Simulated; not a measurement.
# AgSc, PBEsol: a self-consistent calculation at fixed positions

Program: an electronic-structure code (development build), plane waves with its own PAW datasets. The cell is a known structure type with other elements put in, at an estimated volume. It was generated, and needn't be a real material.

## Input

Lengths are in Å, energies in eV and positions fractional. Keys for the starting density, mixing and convergence are left out.

```yaml
crystal:
  lattice:
    - [0.0, 2.603134, 2.603134]
    - [2.603134, 0.0, 2.603134]
    - [2.603134, 2.603134, 0.0]
  atoms:
    - { symbol: Ag, position: [0.5, 0.5, 0.5] }
    - { symbol: Sc, position: [0.0, 0.0, 0.0] }
kpoints:
  mp_grid: { grid: [6, 6, 6], shift: [0.0, 0.0, 0.0] }
magnetization:
  spin_polarized: false
scf:
  occupations: { method: fermi_dirac }
  lower_state_search: "off"
hamiltonian:
  pseudopotentials: { kind: paw }
  xc: pbesol
basis:
  ecutwfc: 420
```

## Result

- Free energy: -9633.0437 eV per cell, -4816.5219 eV per atom (its zero depends on the PAW datasets)
- Energy extrapolated to zero smearing: -9633.0148 eV per cell
- Valence electrons: 30
- k-points at the start of the run: 16
- Spin: not polarised

Electrons near each atom are the smooth valence density's integral over a sphere (radii in Å: Ag 1.40, Sc 1.40). The spheres may overlap, only waves up to 11 Å⁻¹ are summed, and the values aren't ionic charges.

| Atom | Electrons |
|---|---|
| Ag 1 | 18.46 |
| Sc 2 | 9.84 |

Long-wave Fourier components of the smooth valence density, as the integral over the cell of the density times exp(-iG·r), in electrons:

| h k l | d, Å | Re | Im |
|---|---|---|---|
| 0 0 1 | 3.006 | -6.27 | 0.00 |
| 0 1 0 | 3.006 | -6.27 | 0.00 |
| 1 0 0 | 3.006 | -6.27 | 0.00 |
| 1 1 1 | 3.006 | -6.27 | 0.00 |
| 0 1 1 | 2.603 | 16.7 | 0.00 |
| 1 0 1 | 2.603 | 16.7 | 0.00 |
| 1 1 0 | 2.603 | 16.7 | 0.00 |
| 0 1 -1 | 1.841 | 10.9 | 0.00 |
| 1 0 -1 | 1.841 | 10.9 | 0.00 |
| 1 1 2 | 1.841 | 10.9 | 0.00 |
| 1 2 1 | 1.841 | 10.9 | 0.00 |
| 1 -1 0 | 1.841 | 10.9 | 0.00 |
| 2 1 1 | 1.841 | 10.9 | 0.00 |
| 0 1 2 | 1.570 | -2.81 | 0.00 |

This state isn't known to be the ground state.
